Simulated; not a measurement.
# I2Br4Cs2Pd, r2SCAN: a self-consistent calculation at fixed positions

Program: an electronic-structure code (development build), plane waves with its own PAW datasets. The cell is a known structure type with other elements put in, then strained and with its atoms displaced. It was generated, and needn't be a real material.

## Input

Lengths are in Å, energies in eV and positions fractional. Keys for the starting density, mixing and convergence are left out.

```yaml
crystal:
  lattice:
    - [-4.244471, 4.173629, 4.796241]
    - [4.408319, -3.997558, 4.785166]
    - [4.141049, 3.894135, -4.636708]
  atoms:
    - { symbol: I, position: [0.351126, 0.347774, 0.003866] }
    - { symbol: I, position: [0.647968, 0.649603, 0.999029] }
    - { symbol: Br, position: [0.207017, 0.206947, 0.409666] }
    - { symbol: Br, position: [0.198858, 0.797591, 0.004093] }
    - { symbol: Br, position: [0.799651, 0.802481, 0.605449] }
    - { symbol: Br, position: [0.79626, 0.204881, 0.998268] }
    - { symbol: Cs, position: [0.753987, 0.252378, 0.503213] }
    - { symbol: Cs, position: [0.254512, 0.749632, 0.499275] }
    - { symbol: Pd, position: [0.989259, 0.993572, 0.994986] }
kpoints:
  mp_grid: { grid: [3, 3, 3], shift: [0.5, 0.0, 0.5] }
magnetization:
  spin_polarized: false
scf:
  occupations: { method: gaussian, width: 0.0297 }
  lower_state_search: "off"
hamiltonian:
  pseudopotentials: { kind: paw }
  xc: r2scan
basis:
  ecutwfc: 500
```

## Result

- Free energy: -44594.6534 eV per cell, -4954.9615 eV per atom (its zero depends on the PAW datasets)
- Energy extrapolated to zero smearing: -44594.6534 eV per cell
- Valence electrons: 98
- k-points at the start of the run: 14
- Spin: not polarised

Electrons near each atom are the smooth valence density's integral over a sphere (radii in Å: I 1.40, Br 1.40, Cs 1.40, Pd 1.40). The spheres may overlap, only waves up to 11 Å⁻¹ are summed, and the values aren't ionic charges.

| Atom | Electrons |
|---|---|
| I 1 | 14.99 |
| I 2 | 14.98 |
| Br 3 | 6.15 |
| Br 4 | 6.15 |
| Br 5 | 6.25 |
| Br 6 | 6.15 |
| Cs 7 | 6.67 |
| Cs 8 | 6.67 |
| Pd 9 | 17.52 |

Long-wave Fourier components of the smooth valence density, as the integral over the cell of the density times exp(-iG·r), in electrons:

| h k l | d, Å | Re | Im |
|---|---|---|---|
| 0 1 0 | 6.488 | 5.46 | 0.36 |
| 1 0 0 | 6.287 | 5.15 | 0.99 |
| 1 0 -1 | 6.265 | 6.34 | 0.56 |
| 0 1 -1 | 6.051 | 5.74 | -0.07 |
| 1 -1 0 | 5.941 | 33.9 | 0.42 |
| 0 0 1 | 5.789 | 33.9 | 0.68 |
| 1 1 -1 | 4.786 | 15.0 | 1.38 |
| 1 -1 -1 | 4.272 | 34.7 | -0.73 |
| 1 -1 1 | 4.031 | 33.4 | 0.34 |
| 1 1 0 | 3.786 | 16.0 | 1.49 |
| 2 0 -1 | 3.734 | 16.0 | 0.69 |
| 0 2 -1 | 3.719 | 15.0 | 0.38 |
| 1 1 -2 | 3.598 | 14.8 | 0.12 |
| 1 -2 0 | 3.560 | -3.52 | -0.10 |

This state isn't known to be the ground state.
